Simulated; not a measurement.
# Pd2GdSi2, PBE +U: a self-consistent calculation at fixed positions

Program: an electronic-structure code (development build), plane waves with its own PAW datasets. The cell is a known structure type with other elements put in, at an estimated volume. It was generated, and needn't be a real material.

## Input

Lengths are in Å, energies in eV and positions fractional. Keys for the starting density, mixing and convergence are left out.

```yaml
crystal:
  lattice:
    - [0.0, 4.20126162, 0.0]
    - [4.20126162, 0.0, 0.0]
    - [2.10063031, 2.10063031, -5.03379268]
  atoms:
    - { symbol: Pd, position: [0.75, 0.25, 0.5] }
    - { symbol: Pd, position: [0.25, 0.75, 0.5] }
    - { symbol: Gd, position: [0.0, 0.0, 0.0] }
    - { symbol: Si, position: [0.39, 0.39, 0.22] }
    - { symbol: Si, position: [0.61, 0.61, 0.78] }
kpoints:
  mp_grid: { grid: [5, 5, 4], shift: [0.5, 0.5, 0.5] }
magnetization:
  spin_polarized: true
scf:
  occupations: { method: fermi_dirac, width: 0.0118 }
hamiltonian:
  pseudopotentials: { kind: paw }
  xc: pbe
  hubbard:
    projectors: all-electron-ortho-atomic
    sites: [{ species: Gd, l: f, u: 6.95, j: 0.45 }]
basis:
  ecutwfc: 420
```

## Result

- Free energy: -24553.9002 eV per cell, -4910.7800 eV per atom (its zero depends on the PAW datasets)
- Energy extrapolated to zero smearing: -24553.8992 eV per cell
- Valence electrons: 62
- k-points at the start of the run: 30
- Spin: collinear
- Total spin moment of the cell: about 7.3 μB

Electrons near each atom are the smooth valence density's integral over a sphere (radii in Å: Pd 1.40, Gd 1.40, Si 1.40). The spheres may overlap, only waves up to 11 Å⁻¹ are summed, and the values aren't ionic charges. The spin moments are the program's own, from other spheres that don't overlap.

| Atom | Electrons | Spin moment, μB |
|---|---|---|
| Pd 1 | 17.43 | 0.03 |
| Pd 2 | 17.43 | 0.03 |
| Gd 3 | 15.63 | 7.10 |
| Si 4 | 3.65 | 0.00 |
| Si 5 | 3.65 | 0.00 |

Eigenvalues of the Hubbard occupation matrices (spin up; spin down):

- Gd 3 4f: 1.00 1.00 1.00 1.00 1.00 1.00 1.00; 0.00 0.00 0.00 0.00 0.00 0.00 0.00

Long-wave Fourier components of the smooth valence density, as its integral over the cell times exp(-iG·r), in electrons:

| h k l | d, Å | Re | Im |
|---|---|---|---|
| 0 0 1 | 5.034 | -15.2 | 0.00 |
| 0 1 0 | 3.877 | 9.58 | 0.00 |
| 0 1 1 | 3.877 | 9.58 | 0.00 |
| 1 0 0 | 3.877 | 9.58 | 0.00 |
| 1 0 1 | 3.877 | 9.58 | 0.00 |
| 1 1 1 | 2.971 | -10.8 | 0.00 |
| 1 -1 0 | 2.971 | -10.8 | 0.00 |
| 0 1 2 | 2.622 | 9.66 | 0.00 |
| 0 1 -1 | 2.622 | 9.66 | 0.00 |
| 1 0 2 | 2.622 | 9.66 | 0.00 |
| 1 0 -1 | 2.622 | 9.66 | 0.00 |
| 1 1 0 | 2.558 | 29.2 | 0.00 |
| 1 1 2 | 2.558 | 29.2 | 0.00 |
| 1 -1 1 | 2.558 | 29.2 | 0.00 |

This state isn't known to be the ground state.
